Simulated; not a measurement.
# Cu2Al2O4, r2SCAN +U: a self-consistent calculation at fixed positions

Program: an electronic-structure code (development build), plane waves with its own PAW datasets. The cell is strained, with displaced atoms. It was generated, and needn't be a real material.

## Input

Lengths are in Å, energies in eV and positions fractional. Keys for the starting density, mixing and convergence are left out.

```yaml
crystal:
  lattice:
    - [2.877613, -0.006978, 0.020657]
    - [-1.44485, 2.507078, 0.024789]
    - [0.082603, 0.162153, 11.441828]
  atoms:
    - { symbol: Cu, position: [0.324673, 0.667925, 0.255236] }
    - { symbol: Cu, position: [0.672015, 0.340027, 0.755228] }
    - { symbol: Al, position: [0.002248, 0.987334, 0.996914] }
    - { symbol: Al, position: [0.010379, 0.012946, 0.487304] }
    - { symbol: O, position: [0.334636, 0.707342, 0.075204] }
    - { symbol: O, position: [0.696867, 0.369469, 0.586217] }
    - { symbol: O, position: [0.312001, 0.669622, 0.402882] }
    - { symbol: O, position: [0.689664, 0.29976, 0.918964] }
kpoints:
  mp_grid: { grid: [7, 7, 2], shift: [0.5, 0.5, 0.5] }
magnetization:
  spin_polarized: false
scf:
  occupations: { method: gaussian, width: 0.0122 }
hamiltonian:
  pseudopotentials: { kind: paw }
  xc: r2scan
  hubbard:
    projectors: all-electron-ortho-atomic
    sites: [{ species: Cu, l: d, u_eff: 5.76 }]
basis:
  ecutwfc: 500
```

## Result

- Free energy: -16622.8827 eV per cell, -2077.8603 eV per atom (its zero depends on the PAW datasets)
- Energy extrapolated to zero smearing: -16622.8827 eV per cell
- Valence electrons: 68
- k-points at the start of the run: 49
- Spin: not polarised

Electrons near each atom are the smooth valence density's integral over a sphere (radii in Å: Cu 1.40, Al 1.40, O 0.95). The spheres may overlap, only waves up to 11 Å⁻¹ are summed, and the values aren't ionic charges.

| Atom | Electrons |
|---|---|
| Cu 1 | 19.16 |
| Cu 2 | 18.76 |
| Al 3 | 4.20 |
| Al 4 | 3.37 |
| O 5 | 5.89 |
| O 6 | 5.79 |
| O 7 | 5.98 |
| O 8 | 5.92 |

Eigenvalues of the Hubbard occupation matrices (for one spin):

- Cu 1 3d: 0.90 1.00 1.00 1.00 1.00
- Cu 2 3d: 0.91 1.00 1.00 1.00 1.00

Long-wave Fourier components of the smooth valence density, as the integral over the cell of the density times exp(-iG·r), in electrons:

| h k l | d, Å | Re | Im |
|---|---|---|---|
| 0 0 1 | 11.438 | 0.55 | -0.28 |
| 0 0 2 | 5.719 | -20.5 | 3.10 |
| 0 0 3 | 3.812 | 2.63 | 0.10 |
| 0 0 4 | 2.859 | 19.9 | -4.74 |
| 0 1 0 | 2.503 | -20.3 | 0.98 |
| 1 -1 0 | 2.500 | -23.8 | -0.59 |
| 1 0 0 | 2.489 | -18.2 | 0.19 |
| 0 1 1 | 2.459 | 31.4 | -1.96 |
| 1 0 1 | 2.446 | -31.2 | 0.91 |
| 1 -1 -1 | 2.443 | -29.7 | -1.01 |
| 1 -1 1 | 2.442 | 26.8 | 1.03 |
| 0 1 -1 | 2.431 | -27.4 | -0.03 |
| 1 0 -1 | 2.419 | 29.5 | 0.63 |
| 0 1 2 | 2.317 | 10.6 | -0.73 |

This state isn't known to be the ground state.
